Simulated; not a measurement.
# CuNiSb2, PBE: a self-consistent calculation at fixed positions

Program: an electronic-structure code (development build), plane waves with its own PAW datasets. The cell is a slab in vacuum. It was generated, and needn't be a real material.

## Input

Lengths are in Å, energies in eV and positions fractional. Keys for the starting density, mixing and convergence are left out.

```yaml
crystal:
  lattice:
    - [4.145259, 0.0, 0.0]
    - [-0.085396, 4.935409, 0.0]
    - [0.0, 0.0, 11.621213]
  atoms:
    - { symbol: Cu, position: [0.896078, 0.015482, 0.059734] }
    - { symbol: Ni, position: [0.927904, 0.497951, 0.050649] }
    - { symbol: Sb, position: [0.385579, 0.308601, 0.156509] }
    - { symbol: Sb, position: [0.98681, 0.782974, 0.246579] }
kpoints:
  mp_grid: { grid: [4, 4, 1], shift: [0.0, 0.5, 0.0] }
magnetization:
  spin_polarized: false
scf:
  occupations: { method: gaussian, width: 0.0984 }
  lower_state_search: "off"
hamiltonian:
  pseudopotentials: { kind: paw }
  xc: pbe
basis:
  ecutwfc: 420
```

## Result

- Free energy: -25431.2778 eV per cell, -6357.8195 eV per atom (its zero depends on the PAW datasets)
- Energy extrapolated to zero smearing: -25431.2699 eV per cell
- Valence electrons: 67
- k-points at the start of the run: 8
- Spin: not polarised

Electrons near each atom are the smooth valence density's integral over a sphere (radii in Å: Cu 1.40, Ni 1.38, Sb 1.40). The spheres may overlap, only waves up to 11 Å⁻¹ are summed, and the values aren't ionic charges.

| Atom | Electrons |
|---|---|
| Cu 1 | 18.51 |
| Ni 2 | 17.52 |
| Sb 3 | 13.07 |
| Sb 4 | 12.99 |

Long-wave Fourier components of the smooth valence density, as the integral over the cell of the density times exp(-iG·r), in electrons:

| h k l | d, Å | Re | Im |
|---|---|---|---|
| 0 0 1 | 11.621 | 42.3 | -38.6 |
| 0 0 2 | 5.811 | 8.58 | -34.1 |
| 0 1 0 | 4.935 | -0.98 | -1.35 |
| 0 1 1 | 4.543 | -0.06 | -7.50 |
| 0 1 -1 | 4.543 | -3.41 | -7.39 |
| 1 0 0 | 4.145 | 29.4 | 10.2 |
| 1 0 1 | 3.904 | 21.2 | -1.47 |
| 1 0 -1 | 3.904 | 19.8 | 24.3 |
| 0 0 3 | 3.874 | 4.41 | -18.4 |
| 0 1 2 | 3.762 | -10.8 | -6.23 |
| 0 1 -2 | 3.762 | 8.52 | -9.21 |
| 1 0 2 | 3.374 | 16.7 | 3.62 |
| 1 0 -2 | 3.374 | 8.07 | 23.2 |
| 1 -1 0 | 3.201 | 9.18 | -8.99 |

This state isn't known to be the ground state. Spin polarisation was switched off, and a magnetic state may lie much lower.
